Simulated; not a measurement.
# Ni2Si2Nd, PBE +U: a self-consistent calculation at fixed positions

Program: an electronic-structure code (development build), plane waves with its own PAW datasets. The cell is strained, with displaced atoms. It was generated, and needn't be a real material.

## Input

Lengths are in Å, energies in eV and positions fractional. Keys for the starting density, mixing and convergence are left out.

```yaml
crystal:
  lattice:
    - [0.015245, 3.908947, 0.000835]
    - [3.910513, 0.015245, -0.076876]
    - [2.054474, 1.961102, -4.667996]
  atoms:
    - { symbol: Ni, position: [0.740946, 0.246931, 0.514362], spin: 2.0 }
    - { symbol: Ni, position: [0.23789, 0.736554, 0.505621], spin: 2.0 }
    - { symbol: Si, position: [0.414216, 0.4006, 0.186483] }
    - { symbol: Si, position: [0.589064, 0.595899, 0.816994] }
    - { symbol: Nd, position: [0.006944, 0.99645, 0.004028], spin: 3.0 }
kpoints:
  mp_grid: { grid: [5, 5, 4], shift: [0.5, 0.5, 0.5] }
magnetization:
  spin_polarized: true
scf:
  occupations: { method: fermi_dirac }
hamiltonian:
  pseudopotentials: { kind: paw }
  xc: pbe
  hubbard:
    projectors: all-electron-ortho-atomic
    sites:
      - { species: Nd, l: f, u_eff: 4.77 }
      - { species: Ni, l: d, u_eff: 1.78 }
basis:
  ecutwfc: 420
```

## Result

- Free energy: -20278.5960 eV per cell, -4055.7192 eV per atom (its zero depends on the PAW datasets)
- Energy extrapolated to zero smearing: -20278.5488 eV per cell
- Valence electrons: 58
- k-points at the start of the run: 50
- Spin: collinear
- Total spin moment of the cell: about 3.1 μB

Electrons near each atom are the smooth valence density's integral over a sphere (radii in Å: Ni 1.38, Si 1.40, Nd 1.40). The spheres may overlap, only waves up to 11 Å⁻¹ are summed, and the values aren't ionic charges. The spin moments are the program's own, from other spheres that don't overlap.

| Atom | Electrons | Spin moment, μB |
|---|---|---|
| Ni 1 | 17.88 | 0.02 |
| Ni 2 | 17.87 | 0.02 |
| Si 3 | 4.41 | 0.00 |
| Si 4 | 4.45 | 0.00 |
| Nd 5 | 11.75 | 2.96 |

Long-wave Fourier components of the smooth valence density, as its integral over the cell times exp(-iG·r), in electrons:

| h k l | d, Å | Re | Im |
|---|---|---|---|
| 0 0 1 | 4.627 | -19.9 | 1.73 |
| 0 1 1 | 3.652 | 6.87 | -0.04 |
| 1 0 0 | 3.602 | 5.33 | -0.30 |
| 1 0 1 | 3.600 | 4.05 | -0.50 |
| 0 1 0 | 3.550 | 4.18 | 0.10 |
| 1 1 1 | 2.775 | -18.5 | -1.75 |
| 1 -1 0 | 2.753 | -18.6 | -0.80 |
| 0 1 2 | 2.469 | 2.67 | 0.02 |
| 1 0 -1 | 2.422 | 5.07 | -0.03 |
| 1 0 2 | 2.421 | 6.22 | -0.54 |
| 1 1 2 | 2.409 | 29.1 | -0.51 |
| 1 -1 -1 | 2.396 | 29.0 | 1.67 |
| 0 1 -1 | 2.376 | 4.60 | 0.23 |
| 1 1 0 | 2.351 | 28.4 | 2.71 |

This state isn't known to be the ground state. An open f shell has many self-consistent states, and a run often ends in a higher one.
